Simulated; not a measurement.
# SPdBr3, r2SCAN: a self-consistent calculation at fixed positions

Program: an electronic-structure code (development build), plane waves with its own PAW datasets. The cell is a known structure type with other elements put in, then strained and with its atoms displaced. It was generated, and needn't be a real material.

## Input

Lengths are in Å, energies in eV and positions fractional. Keys for the starting density, mixing and convergence are left out.

```yaml
crystal:
  lattice:
    - [5.472807, 0.169251, 0.033112]
    - [0.169251, 5.528109, 0.021581]
    - [0.033112, 0.021581, 5.195508]
  atoms:
    - { symbol: S, position: [0.999382, 0.985569, 0.010445] }
    - { symbol: Pd, position: [0.472597, 0.485572, 0.531135] }
    - { symbol: Br, position: [0.009996, 0.486727, 0.487303] }
    - { symbol: Br, position: [0.508765, 0.977336, 0.471044] }
    - { symbol: Br, position: [0.48663, 0.500715, 0.997009] }
kpoints:
  mp_grid: { grid: [4, 3, 4], shift: [0.0, 0.0, 0.0] }
magnetization:
  spin_polarized: false
scf:
  occupations: { method: fermi_dirac, width: 0.0212 }
  lower_state_search: "off"
hamiltonian:
  pseudopotentials: { kind: paw }
  xc: r2scan
basis:
  ecutwfc: 500
```

## Result

- Free energy: -16267.0374 eV per cell, -3253.4075 eV per atom (its zero depends on the PAW datasets)
- Energy extrapolated to zero smearing: -16267.0270 eV per cell
- Valence electrons: 45
- k-points at the start of the run: 26
- Spin: not polarised

Electrons near each atom are the smooth valence density's integral over a sphere (radii in Å: S 1.32, Pd 1.40, Br 1.40). The spheres may overlap, only waves up to 11 Å⁻¹ are summed, and the values aren't ionic charges.

| Atom | Electrons |
|---|---|
| S 1 | 4.65 |
| Pd 2 | 16.99 |
| Br 3 | 5.92 |
| Br 4 | 5.88 |
| Br 5 | 6.01 |

Long-wave Fourier components of the smooth valence density, as its integral over the cell times exp(-iG·r), in electrons:

| h k l | d, Å | Re | Im |
|---|---|---|---|
| 0 1 0 | 5.520 | -16.1 | -0.64 |
| 1 0 0 | 5.465 | -15.9 | -3.13 |
| 0 0 1 | 5.195 | -15.5 | 1.45 |
| 1 1 0 | 4.009 | 12.6 | 3.81 |
| 0 1 1 | 3.797 | 12.9 | -2.03 |
| 1 0 1 | 3.788 | 12.7 | -0.50 |
| 1 -1 0 | 3.770 | 12.8 | 2.51 |
| 0 1 -1 | 3.769 | 12.2 | 4.58 |
| 1 0 -1 | 3.743 | 11.8 | 4.47 |
| 1 1 1 | 3.196 | -0.21 | 0.71 |
| 1 1 -1 | 3.152 | 0.97 | -5.21 |
| 1 -1 1 | 3.056 | -0.53 | 1.01 |
| 1 -1 -1 | 3.046 | -0.40 | -4.81 |
| 0 2 0 | 2.760 | 19.6 | 3.36 |

This state isn't known to be the ground state.
